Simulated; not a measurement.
# Mn2Mg2Ge2, r2SCAN: a self-consistent calculation at fixed positions

Program: an electronic-structure code (development build), plane waves with its own PAW datasets. The cell is a known structure type with other elements put in, at an estimated volume. It was generated, and needn't be a real material.

## Input

Lengths are in Å, energies in eV and positions fractional. Keys for the starting density, mixing and convergence are left out.

```yaml
crystal:
  lattice:
    - [4.006723, 0.0, 0.0]
    - [0.0, 4.006723, 0.0]
    - [0.0, 0.0, 7.051832]
  atoms:
    - { symbol: Mn, position: [0.0, 0.0, 0.0] }
    - { symbol: Mn, position: [0.5, 0.5, 0.0] }
    - { symbol: Mg, position: [0.5, 0.0, 0.668] }
    - { symbol: Mg, position: [0.0, 0.5, 0.332] }
    - { symbol: Ge, position: [0.5, 0.0, 0.1905] }
    - { symbol: Ge, position: [0.0, 0.5, 0.8095] }
kpoints:
  mp_grid: { grid: [5, 5, 3], shift: [0.0, 0.0, 0.0] }
magnetization:
  spin_polarized: false
scf:
  occupations: { method: fermi_dirac }
  lower_state_search: "off"
hamiltonian:
  pseudopotentials: { kind: paw }
  xc: r2scan
basis:
  ecutwfc: 500
```

## Result

- Free energy: -20265.2557 eV per cell, -3377.5426 eV per atom (its zero depends on the PAW datasets)
- Energy extrapolated to zero smearing: -20265.1536 eV per cell
- Valence electrons: 78
- k-points at the start of the run: 12
- Spin: not polarised

Electrons near each atom are the smooth valence density's integral over a sphere (radii in Å: Mn 1.40, Mg 1.40, Ge 1.40). The spheres may overlap, only waves up to 11 Å⁻¹ are summed, and the values aren't ionic charges.

| Atom | Electrons |
|---|---|
| Mn 1 | 14.70 |
| Mn 2 | 14.70 |
| Mg 3 | 8.68 |
| Mg 4 | 8.68 |
| Ge 5 | 13.22 |
| Ge 6 | 13.22 |

Long-wave Fourier components of the smooth valence density, as its integral over the cell times exp(-iG·r), in electrons:

| h k l | d, Å | Re | Im |
|---|---|---|---|
| 0 0 1 | 7.052 | 28.4 | 0.00 |
| 0 0 2 | 3.526 | -0.49 | 0.00 |
| 0 1 1 | 3.484 | 0.00 | -6.52 |
| 0 1 -1 | 3.484 | 0.00 | 6.52 |
| 1 0 1 | 3.484 | 0.00 | 6.52 |
| 1 0 -1 | 3.484 | 0.00 | -6.52 |
| 1 1 0 | 2.833 | -12.4 | 0.00 |
| 1 -1 0 | 2.833 | -12.4 | 0.00 |
| 0 1 2 | 2.647 | 0.00 | -23.5 |
| 0 1 -2 | 2.647 | 0.00 | 23.5 |
| 1 0 2 | 2.647 | 0.00 | 23.5 |
| 1 0 -2 | 2.647 | 0.00 | -23.5 |
| 1 1 1 | 2.629 | 19.0 | 0.00 |
| 1 1 -1 | 2.629 | 19.0 | 0.00 |

This state isn't known to be the ground state.
